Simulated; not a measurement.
# Pd4Cl8, r2SCAN +U: a self-consistent calculation at fixed positions

Program: an electronic-structure code (development build), plane waves with its own PAW datasets. The cell is a slab in vacuum. It was generated, and needn't be a real material.

## Input

Lengths are in Å, energies in eV and positions fractional. Keys for the starting density, mixing and convergence are left out.

```yaml
crystal:
  lattice:
    - [3.714572, 0.0, 0.0]
    - [-0.207109, 3.433006, 0.0]
    - [0.0, 0.0, 32.786138]
  atoms:
    - { symbol: Pd, position: [0.066667, 0.446861, 0.258506] }
    - { symbol: Pd, position: [0.147375, 0.37711, 0.615989] }
    - { symbol: Pd, position: [0.481461, 0.956459, 0.086329] }
    - { symbol: Pd, position: [0.606171, 0.881552, 0.439973] }
    - { symbol: Cl, position: [0.258883, 0.964307, 0.310647] }
    - { symbol: Cl, position: [0.306184, 0.892793, 0.663073] }
    - { symbol: Cl, position: [0.302834, 0.460082, 0.133664] }
    - { symbol: Cl, position: [0.426632, 0.39576, 0.488341] }
    - { symbol: Cl, position: [0.65608, 0.503472, 0.04] }
    - { symbol: Cl, position: [0.787341, 0.415465, 0.393665] }
    - { symbol: Cl, position: [0.892626, 0.94184, 0.217058] }
    - { symbol: Cl, position: [0.976904, 0.861597, 0.568382] }
kpoints:
  mp_grid: { grid: [5, 5, 1], shift: [0.5, 0.0, 0.0] }
magnetization:
  spin_polarized: false
scf:
  occupations: { method: fermi_dirac }
  lower_state_search: "off"
hamiltonian:
  pseudopotentials: { kind: paw }
  xc: r2scan
  hubbard:
    projectors: all-electron-ortho-atomic
    sites: [{ species: Pd, l: d, u_eff: 2.19 }]
basis:
  ecutwfc: 500
```

## Result

- Free energy: -36615.3879 eV per cell, -3051.2823 eV per atom (its zero depends on the PAW datasets)
- Energy extrapolated to zero smearing: -36615.3858 eV per cell
- Valence electrons: 128
- k-points at the start of the run: 13
- Spin: not polarised

Electrons near each atom are the smooth valence density's integral over a sphere (radii in Å: Pd 1.40, Cl 1.28). The spheres may overlap, only waves up to 11 Å⁻¹ are summed, and the values aren't ionic charges.

| Atom | Electrons |
|---|---|
| Pd 1 | 17.19 |
| Pd 2 | 17.16 |
| Pd 3 | 17.18 |
| Pd 4 | 17.14 |
| Cl 5 | 6.11 |
| Cl 6 | 6.19 |
| Cl 7 | 6.18 |
| Cl 8 | 6.17 |
| Cl 9 | 6.20 |
| Cl 10 | 6.19 |
| Cl 11 | 6.28 |
| Cl 12 | 6.17 |

Eigenvalues of the Hubbard occupation matrices (for one spin):

- Pd 1 4d: 0.51 0.99 0.99 0.99 0.99
- Pd 2 4d: 0.50 0.99 0.99 0.99 0.99
- Pd 3 4d: 0.51 0.99 0.99 0.99 0.99
- Pd 4 4d: 0.51 0.99 0.99 0.99 0.99

Long-wave Fourier components of the smooth valence density, as its integral over the cell times exp(-iG·r), in electrons:

| h k l | d, Å | Re | Im |
|---|---|---|---|
| 0 0 1 | 32.786 | -27.8 | -38.0 |
| 0 0 2 | 16.393 | 9.28 | -30.9 |
| 0 0 3 | 10.929 | 7.14 | -2.64 |
| 0 0 4 | 8.197 | -10.8 | -6.51 |
| 0 0 5 | 6.557 | -0.28 | -48.5 |
| 0 0 6 | 5.464 | -38.8 | 27.7 |
| 0 0 7 | 4.684 | -0.41 | 2.28 |
| 0 0 8 | 4.098 | 4.07 | 8.72 |
| 1 0 0 | 3.708 | -4.28 | -12.6 |
| 1 0 1 | 3.684 | -4.66 | 4.88 |
| 1 0 -1 | 3.684 | -16.7 | -0.33 |
| 0 0 9 | 3.643 | -0.03 | 2.63 |
| 1 0 2 | 3.616 | -51.2 | 12.2 |
| 1 0 -2 | 3.616 | -7.65 | 17.3 |

This state isn't known to be the ground state.
